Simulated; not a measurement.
# Ca2Sb2Cu2, a composed functional: a self-consistent calculation at fixed positions

Program: an electronic-structure code (development build), plane waves with its own PAW datasets. The cell is strained, with displaced atoms. It was generated, and needn't be a real material.

## Input

Lengths are in Å, energies in eV and positions fractional. Keys for the starting density, mixing and convergence are left out.

```yaml
crystal:
  lattice:
    - [4.481267, 0.012179, -0.038158]
    - [-2.230087, 3.921507, -0.010386]
    - [-0.069835, -0.062269, 8.161691]
  atoms:
    - { symbol: Ca, position: [0.988424, 0.00627, 0.031536] }
    - { symbol: Ca, position: [0.973601, 0.031043, 0.491218] }
    - { symbol: Sb, position: [0.323193, 0.679484, 0.775421] }
    - { symbol: Sb, position: [0.718889, 0.345888, 0.268956] }
    - { symbol: Cu, position: [0.289985, 0.571724, 0.259351] }
    - { symbol: Cu, position: [0.681221, 0.37675, 0.746996] }
kpoints:
  mp_grid: { grid: [5, 5, 3], shift: [0.0, 0.5, 0.5] }
magnetization:
  spin_polarized: false
scf:
  occupations: { method: fermi_dirac, width: 0.0656 }
  lower_state_search: "off"
hamiltonian:
  pseudopotentials: { kind: paw }
  xc: { exchange: { b88: 0.88, pbe: 0.12 }, correlation: lda }
basis:
  ecutwfc: 420
```

## Result

- Free energy: -30138.7793 eV per cell, -5023.1299 eV per atom (its zero depends on the PAW datasets)
- Energy extrapolated to zero smearing: -30138.7744 eV per cell
- Valence electrons: 88
- k-points at the start of the run: 38
- Spin: not polarised

Electrons near each atom are the smooth valence density's integral over a sphere (radii in Å: Ca 1.40, Sb 1.40, Cu 1.40). The spheres may overlap, only waves up to 11 Å⁻¹ are summed, and the values aren't ionic charges.

| Atom | Electrons |
|---|---|
| Ca 1 | 8.42 |
| Ca 2 | 8.45 |
| Sb 3 | 13.32 |
| Sb 4 | 13.52 |
| Cu 5 | 18.75 |
| Cu 6 | 18.52 |

Long-wave Fourier components of the smooth valence density, as the integral over the cell of the density times exp(-iG·r), in electrons:

| h k l | d, Å | Re | Im |
|---|---|---|---|
| 0 0 1 | 8.160 | -1.02 | -2.25 |
| 0 0 2 | 4.080 | -40.5 | 5.48 |
| 0 1 0 | 3.927 | -23.5 | -5.03 |
| 1 0 0 | 3.901 | -4.25 | 1.61 |
| 1 -1 0 | 3.883 | -9.87 | 4.52 |
| 0 1 -1 | 3.560 | 0.92 | 0.59 |
| 1 0 -1 | 3.550 | 9.99 | 4.16 |
| 0 1 1 | 3.518 | 1.21 | 5.95 |
| 1 -1 -1 | 3.516 | -14.8 | 2.84 |
| 1 -1 1 | 3.497 | 15.5 | -2.89 |
| 1 0 1 | 3.489 | -10.4 | -9.34 |
| 1 0 -2 | 2.851 | 22.3 | 4.37 |
| 0 1 -2 | 2.851 | 43.1 | 7.04 |
| 1 -1 -2 | 2.823 | 30.9 | 6.26 |

This state isn't known to be the ground state.
